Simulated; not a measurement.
# Ag2Si2Eu, HSE06: a self-consistent calculation at fixed positions

Program: an electronic-structure code (development build), plane waves with its own PAW datasets. The cell matches entry 1509795 of the Crystallography Open Database, at 1.003 times its volume per atom.

## Input

Lengths are in Å, energies in eV and positions fractional. Keys for the starting density, mixing and convergence are left out.

```yaml
crystal:
  lattice:
    - [-2.15640249, 2.15640249, 5.24963149]
    - [2.15640249, -2.15640249, 5.24963149]
    - [2.15640249, 2.15640249, -5.24963149]
  atoms:
    - { symbol: Ag, position: [0.75, 0.25, 0.5], spin: 0.0 }
    - { symbol: Ag, position: [0.25, 0.75, 0.5], spin: 0.0 }
    - { symbol: Si, position: [0.378, 0.378, 0.0], spin: 0.0 }
    - { symbol: Si, position: [0.622, 0.622, 0.0], spin: 0.0 }
    - { symbol: Eu, position: [0.0, 0.0, 0.0], spin: 7.0 }
kpoints:
  mp_grid: { grid: [3, 3, 4], shift: [0, 0, 0] }
magnetization:
  spin_polarized: true
scf:
  occupations: { method: fermi_dirac }
hamiltonian:
  pseudopotentials: { kind: paw }
  xc: hse06
basis:
  ecutwfc: 420
```

## Result

The hybrid ran on the mesh above. Its free energy and density were then corrected to a 5×5×6 mesh, by adding the change that a PBE run showed between the two meshes.

- Free energy: -25230.2284 eV per cell, -5046.0457 eV per atom (its zero depends on the PAW datasets)
- Valence electrons: 63
- k-points at the start of the run: 14
- Spin: collinear
- Total spin moment of the cell: about 6.9 μB

Electrons near each atom are the smooth valence density's integral over a sphere (radii in Å: Ag 1.40, Si 1.40, Eu 1.40). The spheres may overlap, only waves up to 11 Å⁻¹ are summed, and the values aren't ionic charges. The spin moments are the program's own, from other spheres that don't overlap.

| Atom | Electrons | Spin moment, μB |
|---|---|---|
| Ag 1 | 18.32 | -0.01 |
| Ag 2 | 18.32 | -0.01 |
| Si 3 | 3.38 | -0.03 |
| Si 4 | 3.38 | -0.03 |
| Eu 5 | 14.84 | 6.87 |

Long-wave Fourier components of the smooth valence density, as the integral over the cell of the density times exp(-iG·r), in electrons:

| h k l | d, Å | Re | Im |
|---|---|---|---|
| 1 1 -1 | 5.250 | -18.9 | 0.00 |
| 0 1 0 | 3.989 | 9.17 | 0.00 |
| 0 1 -1 | 3.989 | 9.17 | 0.00 |
| 1 0 0 | 3.989 | 9.17 | 0.00 |
| 1 0 -1 | 3.989 | 9.17 | 0.00 |
| 0 0 1 | 3.050 | -13.5 | 0.00 |
| 1 -1 0 | 3.050 | -13.5 | 0.00 |
| 1 2 -2 | 2.718 | 9.89 | 0.00 |
| 1 2 -1 | 2.718 | 9.89 | 0.00 |
| 2 1 -2 | 2.718 | 9.89 | 0.00 |
| 2 1 -1 | 2.718 | 9.89 | 0.00 |
| 0 2 -1 | 2.637 | 31.4 | 0.00 |
| 1 1 0 | 2.637 | 31.4 | 0.00 |
| 1 1 -2 | 2.637 | 31.5 | 0.00 |

This state isn't known to be the ground state. The atoms' spin moments are those before the correction to the finer mesh.
